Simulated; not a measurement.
# Al2C2As8, PBE: a self-consistent calculation at fixed positions

Program: an electronic-structure code (development build), plane waves with its own PAW datasets. The cell is a known structure type with other elements put in, at an estimated volume. It was generated, and needn't be a real material.

## Input

Lengths are in Å, energies in eV and positions fractional. Keys for the starting density, mixing and convergence are left out.

```yaml
crystal:
  lattice:
    - [6.068116, 0.0, 0.0]
    - [-2.991739, 5.265619, 0.0]
    - [0.0, 0.0, 9.912901]
  atoms:
    - { symbol: Al, position: [0.3515, 0.6324, 0.0625] }
    - { symbol: Al, position: [0.6485, 0.3676, 0.5625] }
    - { symbol: C, position: [0.3152, 0.7015, 0.4368] }
    - { symbol: C, position: [0.6848, 0.2985, 0.9368] }
    - { symbol: As, position: [0.3347, 0.6661, 0.2616] }
    - { symbol: As, position: [0.6653, 0.3339, 0.7616] }
    - { symbol: As, position: [0.537, 0.973, 0.9763] }
    - { symbol: As, position: [0.463, 0.027, 0.4763] }
    - { symbol: As, position: [0.005, 0.443, 0.9851] }
    - { symbol: As, position: [0.995, 0.557, 0.4851] }
    - { symbol: As, position: [0.536, 0.441, 0.0247] }
    - { symbol: As, position: [0.464, 0.559, 0.5247] }
kpoints:
  mp_grid: { grid: [4, 4, 2], shift: [0.5, 0.0, 0.0] }
magnetization:
  spin_polarized: false
scf:
  occupations: { method: fermi_dirac }
  lower_state_search: "off"
hamiltonian:
  pseudopotentials: { kind: paw }
  xc: pbe
basis:
  ecutwfc: 420
```

## Result

- Free energy: -40398.1098 eV per cell, -3366.5091 eV per atom (its zero depends on the PAW datasets)
- Energy extrapolated to zero smearing: -40398.0531 eV per cell
- Valence electrons: 134
- k-points at the start of the run: 16
- Spin: not polarised

Electrons near each atom are the smooth valence density's integral over a sphere (radii in Å: Al 1.40, C 1.06, As 1.40). The spheres may overlap, only waves up to 11 Å⁻¹ are summed, and the values aren't ionic charges.

| Atom | Electrons |
|---|---|
| Al 1 | 4.29 |
| Al 2 | 4.29 |
| C 3 | 4.76 |
| C 4 | 4.76 |
| As 5 | 14.67 |
| As 6 | 14.67 |
| As 7 | 14.68 |
| As 8 | 14.68 |
| As 9 | 14.68 |
| As 10 | 14.68 |
| As 11 | 14.68 |
| As 12 | 14.68 |

Long-wave Fourier components of the smooth valence density, as its integral over the cell times exp(-iG·r), in electrons:

| h k l | d, Å | Re | Im |
|---|---|---|---|
| 1 0 0 | 5.276 | -42.3 | 0.00 |
| 0 1 0 | 5.266 | -40.1 | 0.00 |
| 1 -1 0 | 5.239 | -44.3 | 0.00 |
| 0 0 2 | 4.957 | 54.9 | 10.1 |
| 1 0 1 | 4.657 | -24.4 | 14.7 |
| 1 0 -1 | 4.657 | 24.4 | 14.7 |
| 0 1 1 | 4.650 | 23.3 | -18.2 |
| 0 1 -1 | 4.650 | -23.3 | -18.2 |
| 1 -1 1 | 4.632 | 19.7 | 2.80 |
| 1 -1 -1 | 4.632 | -19.7 | 2.80 |
| 1 0 2 | 3.612 | -10.7 | 2.04 |
| 1 0 -2 | 3.612 | -10.7 | -2.04 |
| 0 1 2 | 3.609 | -10.2 | 7.03 |
| 0 1 -2 | 3.609 | -10.2 | -7.03 |

This state isn't known to be the ground state.
